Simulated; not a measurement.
# Se4Te4Au4S, PBE: a self-consistent calculation at fixed positions

Program: an electronic-structure code (development build), plane waves with its own PAW datasets. The cell is a crystal's, with a point defect. It was generated, and needn't be a real material.

## Input

Lengths are in Å, energies in eV and positions fractional. Keys for the starting density, mixing and convergence are left out.

```yaml
crystal:
  lattice:
    - [7.115855, -0.09507, 0.000482]
    - [0.309911, 5.674595, 3.707932]
    - [-2.188945, -1.882185, 7.381554]
  atoms:
    - { symbol: Se, position: [0.750099, 0.509836, 0.311634] }
    - { symbol: Se, position: [0.732758, 0.520865, 0.798288] }
    - { symbol: Se, position: [0.246171, 0.49357, 0.185496] }
    - { symbol: Se, position: [0.246675, 0.496232, 0.695659] }
    - { symbol: Te, position: [0.095973, 0.258994, 0.468111] }
    - { symbol: Te, position: [0.093862, 0.251985, 0.962011] }
    - { symbol: Te, position: [0.899931, 0.743126, 0.044725] }
    - { symbol: Te, position: [0.91229, 0.764085, 0.539275] }
    - { symbol: Au, position: [0.650326, 0.197977, 0.109269] }
    - { symbol: Au, position: [0.642252, 0.200629, 0.613045] }
    - { symbol: Au, position: [0.371958, 0.777898, 0.389373] }
    - { symbol: Au, position: [0.361291, 0.798781, 0.889133] }
    - { symbol: S, position: [0.964502, 0.975507, 0.743817] }
kpoints:
  mp_grid: { grid: [3, 3, 3], shift: [0.5, 0.5, 0.5] }
magnetization:
  spin_polarized: false
scf:
  occupations: { method: fermi_dirac }
  lower_state_search: "off"
hamiltonian:
  pseudopotentials: { kind: paw }
  xc: pbe
basis:
  ecutwfc: 420
```

## Result

- Free energy: -103288.9096 eV per cell, -7945.3007 eV per atom (its zero depends on the PAW datasets)
- Energy extrapolated to zero smearing: -103288.7936 eV per cell
- Valence electrons: 210
- k-points at the start of the run: 14
- Spin: not polarised

Electrons near each atom are the smooth valence density's integral over a sphere (radii in Å: Se 1.40, Te 1.40, Au 1.40, S 1.32). The spheres may overlap, only waves up to 11 Å⁻¹ are summed, and the values aren't ionic charges.

| Atom | Electrons |
|---|---|
| Se 1 | 14.86 |
| Se 2 | 14.77 |
| Se 3 | 14.83 |
| Se 4 | 14.83 |
| Te 5 | 13.95 |
| Te 6 | 13.93 |
| Te 7 | 13.98 |
| Te 8 | 14.01 |
| Au 9 | 17.57 |
| Au 10 | 17.66 |
| Au 11 | 17.58 |
| Au 12 | 17.61 |
| S 13 | 5.41 |

Long-wave Fourier components of the smooth valence density, as its integral over the cell times exp(-iG·r), in electrons:

| h k l | d, Å | Re | Im |
|---|---|---|---|
| 0 0 1 | 7.226 | -0.46 | 6.27 |
| 1 0 0 | 6.792 | 6.78 | 2.69 |
| 0 1 0 | 6.426 | -34.3 | 3.22 |
| 1 0 -1 | 5.899 | -0.53 | -4.26 |
| 0 1 1 | 5.811 | 0.61 | 5.33 |
| 1 1 0 | 4.993 | 8.45 | 2.25 |
| 1 -1 -1 | 4.716 | -2.47 | -5.56 |
| 1 -1 0 | 4.399 | -19.9 | 5.61 |
| 1 0 1 | 4.347 | 0.08 | 1.64 |
| 0 1 -1 | 4.184 | 1.06 | -5.32 |
| 1 1 1 | 4.166 | -2.51 | 3.86 |
| 1 1 -1 | 4.051 | -0.62 | -4.45 |
| 0 1 2 | 3.693 | 1.81 | -4.23 |
| 1 0 -2 | 3.674 | 2.09 | 2.38 |

This state isn't known to be the ground state.
